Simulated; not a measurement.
# P8Ag2Na2, a composed functional: a self-consistent calculation at fixed positions

Program: an electronic-structure code (development build), plane waves with its own PAW datasets. The cell is a slab in vacuum. It was generated, and needn't be a real material.

## Input

Lengths are in Å, energies in eV and positions fractional. Keys for the starting density, mixing and convergence are left out.

```yaml
crystal:
  lattice:
    - [7.147838, 0.0, 0.0]
    - [-2.497596, 5.483016, 0.0]
    - [0.0, 0.0, 21.54138624]
  atoms:
    - { symbol: P, position: [0.922618, 0.63117, 0.48069748] }
    - { symbol: P, position: [0.998477, 0.163883, 0.51757514] }
    - { symbol: P, position: [0.775992, 0.225743, 0.39458928] }
    - { symbol: P, position: [0.142428, 0.900332, 0.60541072] }
    - { symbol: P, position: [0.535926, 0.089939, 0.54085714] }
    - { symbol: P, position: [0.602669, 0.622349, 0.58015373] }
    - { symbol: P, position: [0.389828, 0.360684, 0.45807519] }
    - { symbol: P, position: [0.326472, 0.837236, 0.41719919] }
    - { symbol: Ag, position: [0.056672, 0.535972, 0.40631782] }
    - { symbol: Ag, position: [0.253688, 0.125473, 0.53202506] }
    - { symbol: Na, position: [0.658816, 0.834878, 0.46712068] }
    - { symbol: Na, position: [0.876551, 0.435377, 0.59297412] }
kpoints:
  mp_grid: { grid: [3, 4, 1], shift: [0.0, 0.5, 0.0] }
magnetization:
  spin_polarized: false
scf:
  occupations: { method: gaussian, width: 0.0636 }
  lower_state_search: "off"
hamiltonian:
  pseudopotentials: { kind: paw }
  xc: { exchange: r2scan, correlation: pbe }
efield:
  axis: 3
  dipole_correction: true
  amplitude: 0.02
basis:
  ecutwfc: 500
```

## Result

- Free energy: -24237.4079 eV per cell, -2019.7840 eV per atom (its zero depends on the PAW datasets)
- Energy extrapolated to zero smearing: -24237.4053 eV per cell
- Valence electrons: 96
- k-points at the start of the run: 6
- Spin: not polarised

Electrons near each atom are the smooth valence density's integral over a sphere (radii in Å: P 1.39, Ag 1.40, Na 1.40). The spheres may overlap, only waves up to 11 Å⁻¹ are summed, and the values aren't ionic charges.

| Atom | Electrons |
|---|---|
| P 1 | 4.59 |
| P 2 | 4.98 |
| P 3 | 4.44 |
| P 4 | 4.70 |
| P 5 | 4.47 |
| P 6 | 3.94 |
| P 7 | 4.49 |
| P 8 | 4.63 |
| Ag 9 | 18.96 |
| Ag 10 | 19.55 |
| Na 11 | 8.65 |
| Na 12 | 8.47 |

Long-wave Fourier components of the smooth valence density, as its integral over the cell times exp(-iG·r), in electrons:

| h k l | d, Å | Re | Im |
|---|---|---|---|
| 0 0 1 | 21.541 | -85.7 | -3.77 |
| 0 0 2 | 10.771 | 59.2 | 5.45 |
| 0 0 3 | 7.181 | -27.0 | -4.00 |
| 1 0 0 | 6.505 | 15.7 | -10.6 |
| 1 0 1 | 6.227 | -13.0 | 5.60 |
| 1 0 -1 | 6.227 | -11.4 | 14.6 |
| 1 0 2 | 5.568 | 4.13 | -1.67 |
| 1 0 -2 | 5.568 | 2.55 | -16.1 |
| 0 1 0 | 5.483 | -4.67 | -5.14 |
| 1 -1 0 | 5.451 | -11.0 | -10.1 |
| 0 0 4 | 5.385 | 0.14 | -0.09 |
| 0 1 1 | 5.314 | 6.43 | 12.9 |
| 0 1 -1 | 5.314 | -2.82 | -2.11 |
| 1 -1 1 | 5.285 | 15.1 | 19.9 |

This state isn't known to be the ground state.
